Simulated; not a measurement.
# Se4Na2Os2, a composed functional: a self-consistent calculation at fixed positions

Program: an electronic-structure code (development build), plane waves with its own PAW datasets. The cell is a known structure type with other elements put in, at an estimated volume. It was generated, and needn't be a real material.

## Input

Lengths are in Å, energies in eV and positions fractional. Keys for the starting density, mixing and convergence are left out.

```yaml
crystal:
  lattice:
    - [0.0, 0.0, 5.68843983]
    - [6.58384307, 0.0, 0.0]
    - [3.29192103, 5.7042413, -2.84422042]
  atoms:
    - { symbol: Se, position: [0.865, 0.085, 0.23] }
    - { symbol: Se, position: [0.635, 0.915, 0.77] }
    - { symbol: Se, position: [0.135, 0.315, 0.77] }
    - { symbol: Se, position: [0.365, 0.685, 0.23] }
    - { symbol: Na, position: [0.28, 0.72, 0.56] }
    - { symbol: Na, position: [0.72, 0.28, 0.44] }
    - { symbol: Os, position: [0.0, 0.0, 0.0] }
    - { symbol: Os, position: [0.5, 0.0, 0.0] }
kpoints:
  mp_grid: { grid: [4, 3, 3], shift: [0.0, 0.0, 0.0] }
magnetization:
  spin_polarized: false
scf:
  occupations: { method: tetrahedron }
  lower_state_search: "off"
hamiltonian:
  pseudopotentials: { kind: paw }
  xc: { exchange: { rpw86: 0.76, rpbe: 0.24 }, correlation: pbesol }
basis:
  ecutwfc: 420
```

## Result

- Free energy: -47922.4205 eV per cell, -5990.3026 eV per atom (its zero depends on the PAW datasets)
- Valence electrons: 114
- k-points at the start of the run: 14
- Spin: not polarised

Electrons near each atom are the smooth valence density's integral over a sphere (radii in Å: Se 1.40, Na 1.40, Os 1.40). The spheres may overlap, only waves up to 11 Å⁻¹ are summed, and the values aren't ionic charges.

| Atom | Electrons |
|---|---|
| Se 1 | 15.37 |
| Se 2 | 15.37 |
| Se 3 | 15.37 |
| Se 4 | 15.37 |
| Na 5 | 8.41 |
| Na 6 | 8.41 |
| Os 7 | 15.16 |
| Os 8 | 15.13 |

Long-wave Fourier components of the smooth valence density, as its integral over the cell times exp(-iG·r), in electrons:

| h k l | d, Å | Re | Im |
|---|---|---|---|
| 0 0 1 | 5.704 | 19.2 | 0.00 |
| 0 1 0 | 5.702 | 37.1 | 0.00 |
| 0 1 1 | 5.702 | 37.1 | 0.00 |
| 1 0 0 | 5.091 | -2.87 | 0.00 |
| 1 0 -1 | 5.091 | -2.87 | 0.00 |
| 1 1 0 | 4.304 | 14.9 | 0.00 |
| 1 -1 -1 | 4.304 | 14.9 | 0.00 |
| 1 -1 0 | 3.436 | -13.0 | 44.5 |
| 1 1 1 | 3.436 | -13.0 | -44.5 |
| 1 1 -1 | 3.436 | -13.0 | 44.5 |
| 1 -1 -2 | 3.436 | -13.0 | -44.5 |
| 0 1 -1 | 3.293 | 18.9 | 0.00 |
| 0 1 2 | 3.293 | 18.9 | 0.00 |
| 0 2 1 | 3.292 | -3.72 | 0.00 |

This state isn't known to be the ground state.
